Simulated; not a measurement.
# Se2CrAg, PBEsol: a self-consistent calculation at fixed positions

Program: an electronic-structure code (development build), plane waves with its own PAW datasets. The cell is strained, with displaced atoms. It was generated, and needn't be a real material.

## Input

Lengths are in Å, energies in eV and positions fractional. Keys for the starting density, mixing and convergence are left out.

```yaml
crystal:
  lattice:
    - [3.694881, -0.011532, -0.033678]
    - [-1.857428, 3.226195, 0.029187]
    - [-1.915309, 1.106568, 7.086499]
  atoms:
    - { symbol: Se, position: [0.165281, 0.813462, 0.410859] }
    - { symbol: Cr, position: [0.67539, 0.301533, 0.190212], spin: 3.0 }
    - { symbol: Ag, position: [0.328449, 0.797325, 0.798085] }
    - { symbol: Se, position: [0.029882, 0.009373, 0.034045] }
kpoints:
  mp_grid: { grid: [6, 6, 3], shift: [0.0, 0.0, 0.5] }
magnetization:
  spin_polarized: true
scf:
  occupations: { method: fermi_dirac, width: 0.0424 }
hamiltonian:
  pseudopotentials: { kind: paw }
  xc: pbesol
basis:
  ecutwfc: 420
```

## Result

- Free energy: -21719.0019 eV per cell, -5429.7505 eV per atom (its zero depends on the PAW datasets)
- Energy extrapolated to zero smearing: -21718.9948 eV per cell
- Valence electrons: 65
- k-points at the start of the run: 56
- Spin: collinear
- Total spin moment of the cell: about 3.0 μB

Electrons near each atom are the smooth valence density's integral over a sphere (radii in Å: Se 1.40, Cr 1.40, Ag 1.40). The spheres may overlap, only waves up to 11 Å⁻¹ are summed, and the values aren't ionic charges. The spin moments are the program's own, from other spheres that don't overlap.

| Atom | Electrons | Spin moment, μB |
|---|---|---|
| Se 1 | 15.04 | -0.12 |
| Cr 2 | 13.57 | 2.61 |
| Ag 3 | 17.97 | 0.01 |
| Se 4 | 15.45 | -0.05 |

Long-wave Fourier components of the smooth valence density, as its integral over the cell times exp(-iG·r), in electrons:

| h k l | d, Å | Re | Im |
|---|---|---|---|
| 0 0 1 | 7.064 | 11.7 | -6.21 |
| 0 0 2 | 3.532 | -2.94 | 6.75 |
| 1 -1 -1 | 3.186 | 24.3 | 9.19 |
| 0 1 0 | 3.180 | 16.4 | 13.0 |
| 1 0 0 | 3.155 | 6.12 | -14.6 |
| 0 1 1 | 3.088 | -7.72 | -7.12 |
| 1 0 -1 | 3.070 | -10.7 | 12.8 |
| 1 -1 0 | 3.058 | -14.8 | -14.5 |
| 1 -1 -2 | 2.772 | 19.6 | 10.1 |
| 0 1 -1 | 2.743 | 20.3 | -9.90 |
| 1 0 1 | 2.722 | 14.3 | -1.12 |
| 0 1 2 | 2.574 | -10.1 | 3.45 |
| 1 0 -2 | 2.567 | 0.49 | -2.75 |
| 1 -1 1 | 2.537 | -3.17 | -0.11 |

This state isn't known to be the ground state.
